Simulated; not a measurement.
# F6VHf, r2SCAN: a self-consistent calculation at fixed positions

Program: an electronic-structure code (development build), plane waves with its own PAW datasets. The cell is strained, with displaced atoms. It was generated, and needn't be a real material.

## Input

Lengths are in Å, energies in eV and positions fractional. Keys for the starting density, mixing and convergence are left out.

```yaml
crystal:
  lattice:
    - [0.218239, 4.221929, 3.831888]
    - [4.201768, 0.13186, 3.918267]
    - [4.377014, 4.483553, -0.043385]
  atoms:
    - { symbol: F, position: [0.262805, 0.252638, 0.727784] }
    - { symbol: F, position: [0.749688, 0.761739, 0.247476] }
    - { symbol: F, position: [0.757735, 0.216989, 0.24402] }
    - { symbol: F, position: [0.26811, 0.746457, 0.750928] }
    - { symbol: F, position: [0.23261, 0.773205, 0.24558] }
    - { symbol: F, position: [0.758236, 0.266084, 0.730084] }
    - { symbol: V, position: [0.490027, 0.502462, 0.526324] }
    - { symbol: Hf, position: [0.988005, 0.00224, 0.998442] }
kpoints:
  mp_grid: { grid: [4, 4, 4], shift: [0.5, 0.0, 0.5] }
magnetization:
  spin_polarized: false
scf:
  occupations: { method: fermi_dirac, width: 0.0154 }
  lower_state_search: "off"
hamiltonian:
  pseudopotentials: { kind: paw }
  xc: r2scan
basis:
  ecutwfc: 500
```

## Result

- Free energy: -23516.8270 eV per cell, -2939.6034 eV per atom (its zero depends on the PAW datasets)
- Energy extrapolated to zero smearing: -23516.8167 eV per cell
- Valence electrons: 81
- k-points at the start of the run: 32
- Spin: not polarised

Electrons near each atom are the smooth valence density's integral over a sphere (radii in Å: F 0.96, V 1.40, Hf 1.40). The spheres may overlap, only waves up to 11 Å⁻¹ are summed, and the values aren't ionic charges.

| Atom | Electrons |
|---|---|
| F 1 | 6.82 |
| F 2 | 6.85 |
| F 3 | 6.78 |
| F 4 | 6.78 |
| F 5 | 6.73 |
| F 6 | 6.75 |
| V 7 | 12.36 |
| Hf 8 | 24.43 |

Long-wave Fourier components of the smooth valence density, as its integral over the cell times exp(-iG·r), in electrons:

| h k l | d, Å | Re | Im |
|---|---|---|---|
| 0 0 1 | 4.915 | 9.94 | 1.81 |
| 1 1 1 | 4.848 | 13.6 | 2.77 |
| 0 1 0 | 4.671 | 12.7 | -0.05 |
| 1 0 0 | 4.537 | 10.8 | 0.97 |
| 1 0 1 | 4.271 | 42.8 | -0.97 |
| 0 1 1 | 4.167 | 42.5 | -3.69 |
| 1 1 0 | 3.895 | 41.5 | 1.95 |
| 1 1 2 | 3.132 | 14.7 | -1.61 |
| 0 1 -1 | 2.926 | 14.4 | 5.42 |
| 1 2 1 | 2.864 | 14.4 | -2.80 |
| 1 -1 0 | 2.853 | 14.3 | 2.67 |
| 2 1 1 | 2.833 | 13.7 | 2.05 |
| 1 0 -1 | 2.827 | 13.8 | 4.72 |
| 1 0 2 | 2.637 | 8.62 | 3.45 |

This state isn't known to be the ground state.
